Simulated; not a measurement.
# CuP, PBE: a self-consistent calculation at fixed positions

Program: an electronic-structure code (development build), plane waves with its own PAW datasets. The cell is a known structure type with other elements put in, at an estimated volume. It was generated, and needn't be a real material.

## Input

Lengths are in Å, energies in eV and positions fractional. Keys for the starting density, mixing and convergence are left out.

```yaml
crystal:
  lattice:
    - [0.0, 2.46944043, 2.46944043]
    - [2.46944043, 0.0, 2.46944043]
    - [2.46944043, 2.46944043, 0.0]
  atoms:
    - { symbol: Cu, position: [0.0, 0.0, 0.0], spin: 2.0 }
    - { symbol: P, position: [0.5, 0.5, 0.5] }
kpoints:
  mp_grid: { grid: [6, 6, 6], shift: [0.0, 0.0, 0.0] }
magnetization:
  spin_polarized: true
scf:
  occupations: { method: fermi_dirac }
hamiltonian:
  pseudopotentials: { kind: paw }
  xc: pbe
basis:
  ecutwfc: 420
```

## Result

- Free energy: -7380.4450 eV per cell, -3690.2225 eV per atom (its zero depends on the PAW datasets)
- Energy extrapolated to zero smearing: -7380.4270 eV per cell
- Valence electrons: 24
- k-points at the start of the run: 16
- Spin: collinear, with every site's spin moment under 0.01 μB

Electrons near each atom are the smooth valence density's integral over a sphere (radii in Å: Cu 1.40, P 1.39). The spheres may overlap, only waves up to 11 Å⁻¹ are summed, and the values aren't ionic charges.

| Atom | Electrons |
|---|---|
| Cu 1 | 18.56 |
| P 2 | 4.53 |

Long-wave Fourier components of the smooth valence density, as its integral over the cell times exp(-iG·r), in electrons:

| h k l | d, Å | Re | Im |
|---|---|---|---|
| 0 0 1 | 2.852 | 12.6 | 0.00 |
| 0 1 0 | 2.852 | 12.6 | 0.00 |
| 1 0 0 | 2.852 | 12.6 | 0.00 |
| 1 1 1 | 2.852 | 12.6 | 0.00 |
| 0 1 1 | 2.469 | 14.1 | 0.00 |
| 1 0 1 | 2.469 | 14.1 | 0.00 |
| 1 1 0 | 2.469 | 14.1 | 0.00 |
| 1 2 1 | 1.746 | 10.1 | 0.00 |
| 2 1 1 | 1.746 | 10.1 | 0.00 |
| 0 1 -1 | 1.746 | 10.1 | 0.00 |
| 1 0 -1 | 1.746 | 10.1 | 0.00 |
| 1 1 2 | 1.746 | 10.1 | 0.00 |
| 1 -1 0 | 1.746 | 10.1 | 0.00 |
| 0 1 2 | 1.489 | 8.69 | 0.00 |

This state isn't known to be the ground state.
